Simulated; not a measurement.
# Cu2As2O7S, a composed functional: a self-consistent calculation at fixed positions

Program: an electronic-structure code (development build), plane waves with its own PAW datasets. The cell is a crystal's, with a point defect. It was generated, and needn't be a real material.

## Input

Lengths are in Å, energies in eV and positions fractional. Keys for the starting density, mixing and convergence are left out.

```yaml
crystal:
  lattice:
    - [3.710711, 4.379743, 0.001113]
    - [3.768121, -4.428976, -0.019397]
    - [1.782685, -0.022974, -4.824319]
  atoms:
    - { symbol: Cu, position: [0.32156, 0.699756, 0.493157] }
    - { symbol: Cu, position: [0.683102, 0.31797, 0.495187] }
    - { symbol: As, position: [0.20072, 0.216209, 0.093651] }
    - { symbol: As, position: [0.78436, 0.806292, 0.898764] }
    - { symbol: O, position: [0.014208, 0.994243, 0.99781] }
    - { symbol: O, position: [0.405479, 0.388157, 0.768228] }
    - { symbol: O, position: [0.612965, 0.598396, 0.242372] }
    - { symbol: O, position: [0.38304, 0.055096, 0.308971] }
    - { symbol: O, position: [0.94938, 0.62339, 0.69756] }
    - { symbol: O, position: [0.611122, 0.933595, 0.688679] }
    - { symbol: O, position: [0.064931, 0.393745, 0.298121] }
    - { symbol: S, position: [0.200759, 0.131134, 0.607546] }
kpoints:
  mp_grid: { grid: [4, 3, 4], shift: [0.5, 0.5, 0.0] }
magnetization:
  spin_polarized: false
scf:
  occupations: { method: gaussian, width: 0.0145 }
  lower_state_search: "off"
hamiltonian:
  pseudopotentials: { kind: paw }
  xc: { exchange: { slater: 0.2, rpw86: 0.8 }, correlation: lyp }
basis:
  ecutwfc: 420
```

## Result

- Free energy: -27843.5225 eV per cell, -2320.2935 eV per atom (its zero depends on the PAW datasets)
- Energy extrapolated to zero smearing: -27843.5221 eV per cell
- Valence electrons: 116
- k-points at the start of the run: 24
- Spin: not polarised

Electrons near each atom are the smooth valence density's integral over a sphere (radii in Å: Cu 1.40, As 1.40, O 0.95, S 1.32). The spheres may overlap, only waves up to 11 Å⁻¹ are summed, and the values aren't ionic charges.

| Atom | Electrons |
|---|---|
| Cu 1 | 18.38 |
| Cu 2 | 18.45 |
| As 3 | 15.50 |
| As 4 | 15.28 |
| O 5 | 5.84 |
| O 6 | 5.68 |
| O 7 | 5.64 |
| O 8 | 5.67 |
| O 9 | 5.56 |
| O 10 | 5.64 |
| O 11 | 5.60 |
| S 12 | 5.53 |

Long-wave Fourier components of the smooth valence density, as its integral over the cell times exp(-iG·r), in electrons:

| h k l | d, Å | Re | Im |
|---|---|---|---|
| 0 1 0 | 5.513 | -3.71 | -2.29 |
| 1 0 0 | 5.456 | -7.83 | -4.20 |
| 0 0 1 | 4.820 | -18.0 | 1.96 |
| 1 -1 0 | 4.404 | 10.1 | -1.51 |
| 0 1 1 | 4.261 | 3.70 | 4.14 |
| 1 0 1 | 4.218 | 7.59 | 2.36 |
| 1 1 0 | 3.504 | 0.04 | -4.25 |
| 1 1 1 | 3.467 | -53.2 | 2.34 |
| 1 -1 -1 | 3.259 | 42.7 | 0.17 |
| 1 -1 1 | 3.244 | 44.3 | 5.95 |
| 0 1 -1 | 3.214 | 29.9 | -3.17 |
| 1 0 -1 | 3.210 | 32.9 | 0.86 |
| 0 2 0 | 2.756 | -22.8 | 3.10 |
| 0 2 1 | 2.743 | -0.27 | 1.01 |

This state isn't known to be the ground state.
